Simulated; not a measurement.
# SnSb, r2SCAN: a self-consistent calculation at fixed positions

Program: an electronic-structure code (development build), plane waves with its own PAW datasets. The cell is a known structure type with other elements put in, at an estimated volume. It was generated, and needn't be a real material.

## Input

Lengths are in Å, energies in eV and positions fractional. Keys for the starting density, mixing and convergence are left out.

```yaml
crystal:
  lattice:
    - [0.0, 3.325516, 3.325516]
    - [3.325516, 0.0, 3.325516]
    - [3.325516, 3.325516, 0.0]
  atoms:
    - { symbol: Sn, position: [0.0, 0.0, 0.0] }
    - { symbol: Sb, position: [0.25, 0.25, 0.25] }
kpoints:
  mp_grid: { grid: [5, 5, 5], shift: [0.0, 0.0, 0.0] }
magnetization:
  spin_polarized: false
scf:
  occupations: { method: fermi_dirac }
  lower_state_search: "off"
hamiltonian:
  pseudopotentials: { kind: paw }
  xc: r2scan
basis:
  ecutwfc: 500
```

## Result

- Free energy: -12537.3048 eV per cell, -6268.6524 eV per atom (its zero depends on the PAW datasets)
- Energy extrapolated to zero smearing: -12537.2630 eV per cell
- Valence electrons: 29
- k-points at the start of the run: 10
- Spin: not polarised

Electrons near each atom are the smooth valence density's integral over a sphere (radii in Å: Sn 1.40, Sb 1.40). The spheres may overlap, only waves up to 11 Å⁻¹ are summed, and the values aren't ionic charges.

| Atom | Electrons |
|---|---|
| Sn 1 | 12.21 |
| Sb 2 | 13.12 |

Long-wave Fourier components of the smooth valence density, as the integral over the cell of the density times exp(-iG·r), in electrons:

| h k l | d, Å | Re | Im |
|---|---|---|---|
| 0 0 1 | 3.840 | 9.73 | -10.6 |
| 0 1 0 | 3.840 | 9.73 | -10.6 |
| 1 0 0 | 3.840 | 9.73 | -10.6 |
| 1 1 1 | 3.840 | 9.73 | 10.6 |
| 0 1 1 | 3.325 | -0.77 | 0.00 |
| 1 0 1 | 3.325 | -0.77 | 0.00 |
| 1 1 0 | 3.325 | -0.77 | 0.00 |
| 0 1 -1 | 2.352 | 13.4 | 0.00 |
| 1 0 -1 | 2.352 | 13.4 | 0.00 |
| 1 1 2 | 2.352 | 13.4 | 0.00 |
| 1 2 1 | 2.352 | 13.4 | 0.00 |
| 1 -1 0 | 2.352 | 13.4 | 0.00 |
| 2 1 1 | 2.352 | 13.4 | 0.00 |
| 0 1 2 | 2.005 | 5.20 | 5.81 |

This state isn't known to be the ground state.
